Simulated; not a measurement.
# RbCdB3, PBE: a self-consistent calculation at fixed positions

Program: an electronic-structure code (development build), plane waves with its own PAW datasets. The cell is a known structure type with other elements put in, then strained and with its atoms displaced. It was generated, and needn't be a real material.

## Input

Lengths are in Å, energies in eV and positions fractional. Keys for the starting density, mixing and convergence are left out.

```yaml
crystal:
  lattice:
    - [4.34575, -0.014653, -0.052968]
    - [-0.014653, 4.440111, -0.008411]
    - [-0.052968, -0.008411, 4.415628]
  atoms:
    - { symbol: Rb, position: [0.958801, 0.021172, 0.983494] }
    - { symbol: Cd, position: [0.483718, 0.509545, 0.500489] }
    - { symbol: B, position: [0.9889, 0.482302, 0.484067] }
    - { symbol: B, position: [0.458873, 0.962531, 0.522098] }
    - { symbol: B, position: [0.510851, 0.504557, 0.01486] }
kpoints:
  mp_grid: { grid: [4, 4, 4], shift: [0.5, 0.5, 0.5] }
magnetization:
  spin_polarized: false
scf:
  occupations: { method: fermi_dirac }
  lower_state_search: "off"
hamiltonian:
  pseudopotentials: { kind: paw }
  xc: pbe
basis:
  ecutwfc: 420
```

## Result

- Free energy: -11978.2389 eV per cell, -2395.6478 eV per atom (its zero depends on the PAW datasets)
- Energy extrapolated to zero smearing: -11978.1628 eV per cell
- Valence electrons: 38
- k-points at the start of the run: 32
- Spin: not polarised

Electrons near each atom are the smooth valence density's integral over a sphere (radii in Å: Rb 1.40, Cd 1.40, B 1.15). The spheres may overlap, only waves up to 11 Å⁻¹ are summed, and the values aren't ionic charges.

| Atom | Electrons |
|---|---|
| Rb 1 | 7.57 |
| Cd 2 | 19.46 |
| B 3 | 2.38 |
| B 4 | 2.41 |
| B 5 | 2.36 |

Long-wave Fourier components of the smooth valence density, as its integral over the cell times exp(-iG·r), in electrons:

| h k l | d, Å | Re | Im |
|---|---|---|---|
| 0 1 0 | 4.440 | -12.4 | 0.45 |
| 0 0 1 | 4.415 | -12.3 | 0.58 |
| 1 0 0 | 4.345 | -12.3 | -0.35 |
| 0 1 -1 | 3.137 | 16.8 | -2.40 |
| 1 0 -1 | 3.135 | 16.6 | 2.69 |
| 0 1 1 | 3.124 | 16.7 | -0.66 |
| 1 -1 0 | 3.116 | 16.2 | 3.85 |
| 1 1 0 | 3.095 | 16.8 | 0.08 |
| 1 0 1 | 3.060 | 16.2 | 3.00 |
| 1 -1 -1 | 2.563 | -5.87 | -1.01 |
| 1 1 -1 | 2.558 | -6.05 | 0.20 |
| 1 -1 1 | 2.528 | -6.14 | -0.60 |
| 1 1 1 | 2.511 | -6.09 | 0.64 |
| 0 2 0 | 2.220 | 14.3 | -1.51 |

This state isn't known to be the ground state.
